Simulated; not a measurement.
# FeO3Sr, r2SCAN: a self-consistent calculation at fixed positions

Program: an electronic-structure code (development build), plane waves with its own PAW datasets. The cell is a known structure type with other elements put in, at an estimated volume. It was generated, and needn't be a real material.

## Input

Lengths are in Å, energies in eV and positions fractional. Keys for the starting density, mixing and convergence are left out.

```yaml
crystal:
  lattice:
    - [3.89916785, 0.0, 0.0]
    - [0.0, 3.89916785, 0.0]
    - [0.0, 0.0, 3.89916785]
  atoms:
    - { symbol: Fe, position: [0.0, 0.0, 0.0], spin: 4.0 }
    - { symbol: O, position: [0.5, 0.0, 0.0] }
    - { symbol: O, position: [0.0, 0.5, 0.0] }
    - { symbol: O, position: [0.0, 0.0, 0.5] }
    - { symbol: Sr, position: [0.5, 0.5, 0.5] }
kpoints:
  mp_grid: { grid: [5, 5, 5], shift: [0.5, 0.5, 0.5] }
magnetization:
  spin_polarized: true
scf:
  occupations: { method: fermi_dirac, width: 0.0455 }
hamiltonian:
  pseudopotentials: { kind: paw }
  xc: r2scan
basis:
  ecutwfc: 500
```

## Result

- Free energy: -9750.3252 eV per cell, -1950.0650 eV per atom (its zero depends on the PAW datasets)
- Energy extrapolated to zero smearing: -9750.3229 eV per cell
- Valence electrons: 44
- k-points at the start of the run: 10
- Spin: collinear
- Total spin moment of the cell: about 4.0 μB

Electrons near each atom are the smooth valence density's integral over a sphere (radii in Å: Fe 1.40, O 0.95, Sr 1.40). The spheres may overlap, only waves up to 11 Å⁻¹ are summed, and the values aren't ionic charges. The spin moments are the program's own, from other spheres that don't overlap.

| Atom | Electrons | Spin moment, μB |
|---|---|---|
| Fe 1 | 16.30 | 3.29 |
| O 2 | 5.69 | 0.14 |
| O 3 | 5.69 | 0.14 |
| O 4 | 5.69 | 0.14 |
| Sr 5 | 8.04 | 0.00 |

Long-wave Fourier components of the smooth valence density, as its integral over the cell times exp(-iG·r), in electrons:

| h k l | d, Å | Re | Im |
|---|---|---|---|
| 0 0 1 | 3.899 | 11.7 | 0.00 |
| 0 1 0 | 3.899 | 11.7 | 0.00 |
| 1 0 0 | 3.899 | 11.7 | 0.00 |
| 0 1 1 | 2.757 | 10.5 | 0.00 |
| 0 1 -1 | 2.757 | 10.5 | 0.00 |
| 1 0 1 | 2.757 | 10.5 | 0.00 |
| 1 0 -1 | 2.757 | 10.5 | 0.00 |
| 1 1 0 | 2.757 | 10.5 | 0.00 |
| 1 -1 0 | 2.757 | 10.5 | 0.00 |
| 1 1 1 | 2.251 | -4.34 | 0.00 |
| 1 1 -1 | 2.251 | -4.34 | 0.00 |
| 1 -1 1 | 2.251 | -4.34 | 0.00 |
| 1 -1 -1 | 2.251 | -4.34 | 0.00 |
| 0 0 2 | 1.950 | 19.0 | 0.00 |

This state isn't known to be the ground state.
